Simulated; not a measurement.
# Cd6Na2, PBE: a self-consistent calculation at fixed positions

Program: an electronic-structure code (development build), plane waves with its own PAW datasets. The cell is a known structure type with other elements put in, then strained and with its atoms displaced. It was generated, and needn't be a real material.

## Input

Lengths are in Å, energies in eV and positions fractional. Keys for the starting density, mixing and convergence are left out.

```yaml
crystal:
  lattice:
    - [3.374858, 5.063397, -0.051773]
    - [3.522709, -5.163773, -0.002346]
    - [0.036162, 0.022422, -4.801602]
  atoms:
    - { symbol: Cd, position: [0.318215, 0.120045, 0.763815] }
    - { symbol: Cd, position: [0.689599, 0.880111, 0.24034] }
    - { symbol: Cd, position: [0.122372, 0.307845, 0.250101] }
    - { symbol: Cd, position: [0.877375, 0.692574, 0.755469] }
    - { symbol: Na, position: [0.367587, 0.632698, 0.750058] }
    - { symbol: Na, position: [0.630184, 0.362115, 0.242155] }
    - { symbol: Cd, position: [0.826351, 0.174206, 0.752876] }
    - { symbol: Cd, position: [0.169824, 0.827755, 0.24569] }
kpoints:
  mp_grid: { grid: [3, 3, 4], shift: [0.5, 0.5, 0.5] }
magnetization:
  spin_polarized: false
scf:
  occupations: { method: fermi_dirac }
  lower_state_search: "off"
hamiltonian:
  pseudopotentials: { kind: paw }
  xc: pbe
basis:
  ecutwfc: 420
```

## Result

- Free energy: -52499.9222 eV per cell, -6562.4903 eV per atom (its zero depends on the PAW datasets)
- Energy extrapolated to zero smearing: -52499.8729 eV per cell
- Valence electrons: 138
- k-points at the start of the run: 18
- Spin: not polarised

Electrons near each atom are the smooth valence density's integral over a sphere (radii in Å: Cd 1.40, Na 1.40). The spheres may overlap, only waves up to 11 Å⁻¹ are summed, and the values aren't ionic charges.

| Atom | Electrons |
|---|---|
| Cd 1 | 18.78 |
| Cd 2 | 18.78 |
| Cd 3 | 18.78 |
| Cd 4 | 18.78 |
| Na 5 | 8.39 |
| Na 6 | 8.40 |
| Cd 7 | 18.79 |
| Cd 8 | 18.79 |

Long-wave Fourier components of the smooth valence density, as its integral over the cell times exp(-iG·r), in electrons:

| h k l | d, Å | Re | Im |
|---|---|---|---|
| 0 1 0 | 5.795 | 19.1 | -0.27 |
| 1 0 0 | 5.641 | 17.2 | 0.48 |
| 1 -1 0 | 5.112 | 4.41 | -0.59 |
| 0 0 1 | 4.801 | 4.20 | -0.03 |
| 0 1 1 | 3.711 | 10.0 | -0.26 |
| 1 0 1 | 3.689 | -9.95 | -0.78 |
| 0 1 -1 | 3.683 | -6.90 | 0.41 |
| 1 0 -1 | 3.624 | 8.95 | 1.11 |
| 1 -1 1 | 3.517 | 16.9 | -2.26 |
| 1 -1 -1 | 3.482 | -15.8 | -0.38 |
| 1 1 0 | 3.447 | -10.1 | 1.19 |
| 1 -2 0 | 3.091 | -19.2 | -1.62 |
| 2 -1 0 | 3.020 | -18.2 | 0.55 |
| 0 2 0 | 2.897 | -34.7 | 0.18 |

This state isn't known to be the ground state.
